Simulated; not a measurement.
# Si2Os2Lu, r2SCAN: a self-consistent calculation at fixed positions

Program: an electronic-structure code (development build), plane waves with its own PAW datasets. The cell is a known structure type with other elements put in, then strained and with its atoms displaced. It was generated, and needn't be a real material.

## Input

Lengths are in Å, energies in eV and positions fractional. Keys for the starting density, mixing and convergence are left out.

```yaml
crystal:
  lattice:
    - [-0.140071, 4.130139, -0.018544]
    - [4.222799, -0.140071, 0.068631]
    - [1.960939, 2.016765, -5.007999]
  atoms:
    - { symbol: Si, position: [0.378689, 0.384939, 0.216435] }
    - { symbol: Si, position: [0.620271, 0.661366, 0.755322] }
    - { symbol: Os, position: [0.763309, 0.240626, 0.467879] }
    - { symbol: Os, position: [0.241638, 0.748576, 0.513406] }
    - { symbol: Lu, position: [0.996073, 0.978642, 0.975639] }
kpoints:
  mp_grid: { grid: [5, 5, 4], shift: [0.5, 0.0, 0.0] }
magnetization:
  spin_polarized: false
scf:
  occupations: { method: fermi_dirac }
  lower_state_search: "off"
hamiltonian:
  pseudopotentials: { kind: paw }
  xc: r2scan
basis:
  ecutwfc: 500
```

## Result

- Free energy: -38819.6308 eV per cell, -7763.9262 eV per atom (its zero depends on the PAW datasets)
- Energy extrapolated to zero smearing: -38819.5726 eV per cell
- Valence electrons: 65
- k-points at the start of the run: 51
- Spin: not polarised

Electrons near each atom are the smooth valence density's integral over a sphere (radii in Å: Si 1.40, Os 1.40, Lu 1.40). The spheres may overlap, only waves up to 11 Å⁻¹ are summed, and the values aren't ionic charges.

| Atom | Electrons |
|---|---|
| Si 1 | 3.85 |
| Si 2 | 4.01 |
| Os 3 | 14.98 |
| Os 4 | 14.96 |
| Lu 5 | 22.78 |

Long-wave Fourier components of the smooth valence density, as its integral over the cell times exp(-iG·r), in electrons:

| h k l | d, Å | Re | Im |
|---|---|---|---|
| 0 0 1 | 5.031 | -4.00 | 1.82 |
| 0 1 0 | 3.932 | 17.5 | 3.02 |
| 0 1 1 | 3.844 | 11.7 | 5.35 |
| 1 0 1 | 3.825 | 17.9 | 3.25 |
| 1 0 0 | 3.806 | 18.3 | 0.46 |
| 1 -1 0 | 3.051 | 1.00 | -0.61 |
| 1 1 1 | 2.853 | 0.51 | 3.68 |
| 0 1 -1 | 2.666 | 18.8 | -0.57 |
| 1 -1 1 | 2.642 | 31.5 | 0.81 |
| 1 0 2 | 2.611 | 12.1 | 4.89 |
| 1 0 -1 | 2.593 | 13.0 | -1.81 |
| 0 1 2 | 2.584 | 19.3 | 7.36 |
| 1 -1 -1 | 2.576 | 30.0 | -5.62 |
| 0 0 2 | 2.515 | 27.3 | 6.04 |

This state isn't known to be the ground state.
